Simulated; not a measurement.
# Fe2Ga2, PBE: a self-consistent calculation at fixed positions

Program: an electronic-structure code (development build), plane waves with its own PAW datasets. The cell is a known structure type with other elements put in, at an estimated volume. It was generated, and needn't be a real material.

## Input

Lengths are in Å, energies in eV and positions fractional. Keys for the starting density, mixing and convergence are left out.

```yaml
crystal:
  lattice:
    - [0.0, 4.52720153, 4.52720153]
    - [2.26360076, 0.0, 2.26360076]
    - [2.26360076, 2.26360076, 0.0]
  atoms:
    - { symbol: Fe, position: [0.0, 0.0, 0.0], spin: 4, spin_axis: [-0.84295, 0.10286, -0.52807] }
    - { symbol: Fe, position: [0.5, 0.0, 0.0], spin: 4, spin_axis: [-0.49763, -0.04251, -0.86635] }
    - { symbol: Ga, position: [0.25, 0.5, 0.5] }
    - { symbol: Ga, position: [0.75, 0.5, 0.5] }
kpoints:
  mp_grid: { grid: [4, 7, 7], shift: [0.5, 0.0, 0.0] }
magnetization:
  noncollinear: true
  spin_orbit: false
scf:
  occupations: { method: fermi_dirac, width: 0.0183 }
hamiltonian:
  pseudopotentials: { kind: paw }
  xc: pbe
basis:
  ecutwfc: 420
```

## Result

- Free energy: -16524.1527 eV per cell, -4131.0382 eV per atom (its zero depends on the PAW datasets)
- Energy extrapolated to zero smearing: -16524.1510 eV per cell
- Valence electrons: 58
- k-points at the start of the run: 56
- Spin: spinor wavefunctions
- Total spin moment of the cell: about (-2.2, 0.1, -2.3) μB

Electrons near each atom are the smooth valence density's integral over a sphere (radii in Å: Fe 1.40, Ga 1.40). The spheres may overlap, only waves up to 11 Å⁻¹ are summed, and the values aren't ionic charges. The spin moments are the program's own, under a smooth weight round each atom that overlaps its neighbours', so an atom can show some of a neighbour's spin and they needn't add up to the total.

| Atom | Electrons | Spin moment (x, y, z), μB |
|---|---|---|
| Fe 1 | 16.27 | -1.07, 0.05, -1.11 |
| Fe 2 | 16.27 | -1.07, 0.05, -1.12 |
| Ga 3 | 13.03 | -0.04, 0.00, -0.04 |
| Ga 4 | 13.03 | -0.04, 0.00, -0.04 |

Long-wave Fourier components of the smooth valence density, as its integral over the cell times exp(-iG·r), in electrons:

| h k l | d, Å | Re | Im |
|---|---|---|---|
| 2 0 0 | 2.614 | 4.29 | 0.00 |
| 0 0 1 | 2.614 | 4.30 | 0.00 |
| 0 1 0 | 2.614 | 4.30 | 0.00 |
| 2 1 1 | 2.614 | 4.30 | 0.00 |
| 0 1 1 | 2.264 | 34.0 | 0.00 |
| 2 0 1 | 2.264 | 34.0 | 0.00 |
| 2 1 0 | 2.264 | 34.0 | 0.00 |
| 2 0 -1 | 1.601 | 24.4 | 0.00 |
| 2 -1 0 | 1.601 | 24.4 | 0.00 |
| 4 1 1 | 1.601 | 24.4 | 0.00 |
| 0 1 -1 | 1.601 | 24.4 | 0.00 |
| 2 1 2 | 1.601 | 24.4 | 0.00 |
| 2 2 1 | 1.601 | 24.4 | 0.00 |
| 4 0 1 | 1.365 | 0.64 | 0.00 |

This state isn't known to be the ground state.
